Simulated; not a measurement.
# Cd2C2O6, PBE: a self-consistent calculation at fixed positions

Program: an electronic-structure code (development build), plane waves with its own PAW datasets. The cell is strained, with displaced atoms. It was generated, and needn't be a real material.

## Input

Lengths are in Å, energies in eV and positions fractional. Keys for the starting density, mixing and convergence are left out.

```yaml
crystal:
  lattice:
    - [2.461791, 4.184148, -0.034395]
    - [-2.480376, 4.194878, -0.030627]
    - [0.002036, -2.834446, 5.439831]
  atoms:
    - { symbol: Cd, position: [0.01656, 0.964154, 0.003269] }
    - { symbol: Cd, position: [0.49407, 0.469291, 0.487092] }
    - { symbol: C, position: [0.26816, 0.234716, 0.756983] }
    - { symbol: C, position: [0.718827, 0.757555, 0.240611] }
    - { symbol: O, position: [0.468583, 0.976811, 0.740165] }
    - { symbol: O, position: [0.248941, 0.513789, 0.740565] }
    - { symbol: O, position: [0.006118, 0.245937, 0.772294] }
    - { symbol: O, position: [0.447044, 0.003772, 0.242504] }
    - { symbol: O, position: [0.753004, 0.470638, 0.262781] }
    - { symbol: O, position: [0.014338, 0.769909, 0.248255] }
kpoints:
  mp_grid: { grid: [5, 5, 4], shift: [0.5, 0.0, 0.0] }
magnetization:
  spin_polarized: false
scf:
  occupations: { method: fermi_dirac }
  lower_state_search: "off"
hamiltonian:
  pseudopotentials: { kind: paw }
  xc: pbe
basis:
  ecutwfc: 420
```

## Result

- Free energy: -20411.7381 eV per cell, -2041.1738 eV per atom (its zero depends on the PAW datasets)
- Energy extrapolated to zero smearing: -20411.7381 eV per cell
- Valence electrons: 84
- k-points at the start of the run: 51
- Spin: not polarised

Electrons near each atom are the smooth valence density's integral over a sphere (radii in Å: Cd 1.40, C 1.06, O 0.95). The spheres may overlap, only waves up to 11 Å⁻¹ are summed, and the values aren't ionic charges.

| Atom | Electrons |
|---|---|
| Cd 1 | 18.87 |
| Cd 2 | 18.71 |
| C 3 | 6.33 |
| C 4 | 5.12 |
| O 5 | 6.18 |
| O 6 | 5.88 |
| O 7 | 5.97 |
| O 8 | 5.99 |
| O 9 | 5.81 |
| O 10 | 5.77 |

Long-wave Fourier components of the smooth valence density, as its integral over the cell times exp(-iG·r), in electrons:

| h k l | d, Å | Re | Im |
|---|---|---|---|
| 0 0 1 | 5.418 | 0.36 | -1.69 |
| 0 1 0 | 4.119 | 1.03 | 0.56 |
| 1 0 0 | 4.101 | -0.27 | -5.64 |
| 1 1 -1 | 4.072 | 0.02 | 0.93 |
| 0 1 -1 | 3.787 | 17.9 | 5.29 |
| 1 0 -1 | 3.779 | 17.3 | -1.98 |
| 1 1 0 | 3.700 | 17.7 | 1.68 |
| 1 1 -2 | 2.939 | 34.3 | 4.98 |
| 0 1 1 | 2.932 | 36.9 | 5.31 |
| 1 0 1 | 2.923 | 38.7 | -0.26 |
| 0 0 2 | 2.709 | -3.39 | 1.80 |
| 0 1 -2 | 2.593 | -3.13 | 3.67 |
| 1 0 -2 | 2.593 | 1.33 | 1.53 |
| 1 1 1 | 2.549 | 0.20 | -4.16 |

This state isn't known to be the ground state.
